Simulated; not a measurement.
# Cu2N2, PBE +U: a self-consistent calculation at fixed positions

Program: an electronic-structure code (development build), plane waves with its own PAW datasets. The cell is a known structure type with other elements put in, at an estimated volume. It was generated, and needn't be a real material.

## Input

Lengths are in Å, energies in eV and positions fractional. Keys for the starting density, mixing and convergence are left out.

```yaml
crystal:
  lattice:
    - [4.11741168, 2.05870584, 2.05870584]
    - [2.05870584, 4.11741168, 2.05870584]
    - [2.05870584, 2.05870584, 4.11741168]
  atoms:
    - { symbol: Cu, position: [0.0, 0.0, 0.0], spin: 2.0 }
    - { symbol: Cu, position: [0.5, 0.5, 0.5], spin: -2.0 }
    - { symbol: "N", position: [0.25, 0.25, 0.25] }
    - { symbol: "N", position: [0.75, 0.75, 0.75] }
kpoints:
  mp_grid: { grid: [7, 7, 7], shift: [0.0, 0.0, 0.0] }
magnetization:
  spin_polarized: true
scf:
  occupations: { method: gaussian, width: 0.0195 }
hamiltonian:
  pseudopotentials: { kind: paw }
  xc: pbe
  hubbard:
    projectors: all-electron-ortho-atomic
    sites: [{ species: Cu, l: d, u_eff: 3.85 }]
basis:
  ecutwfc: 420
```

## Result

- Free energy: -14012.0601 eV per cell, -3503.0150 eV per atom (its zero depends on the PAW datasets)
- Energy extrapolated to zero smearing: -14012.0597 eV per cell
- Valence electrons: 48
- k-points at the start of the run: 44
- Spin: collinear, with every site's spin moment under 0.01 μB

Electrons near each atom are the smooth valence density's integral over a sphere (radii in Å: Cu 1.40, N 1.02). The spheres may overlap, only waves up to 11 Å⁻¹ are summed, and the values aren't ionic charges.

| Atom | Electrons |
|---|---|
| Cu 1 | 19.22 |
| Cu 2 | 19.22 |
| N 3 | 4.80 |
| N 4 | 4.80 |

Long-wave Fourier components of the smooth valence density, as its integral over the cell times exp(-iG·r), in electrons:

| h k l | d, Å | Re | Im |
|---|---|---|---|
| 1 0 1 | 2.377 | 20.4 | 0.00 |
| 0 1 1 | 2.377 | 20.4 | 0.00 |
| 1 1 0 | 2.377 | 20.4 | 0.00 |
| 2 2 2 | 2.377 | 20.4 | 0.00 |
| 1 2 1 | 2.059 | 27.5 | 0.00 |
| 1 1 2 | 2.059 | 27.5 | 0.00 |
| 2 1 1 | 2.059 | 27.5 | 0.00 |
| 0 1 -1 | 1.456 | 18.4 | 0.00 |
| 1 -1 0 | 1.456 | 18.4 | 0.00 |
| 2 3 3 | 1.456 | 18.4 | 0.00 |
| 1 0 -1 | 1.456 | 18.4 | 0.00 |
| 3 2 3 | 1.456 | 18.4 | 0.00 |
| 3 3 2 | 1.456 | 18.4 | 0.00 |
| 0 2 0 | 1.241 | 12.2 | 0.00 |

This state isn't known to be the ground state.
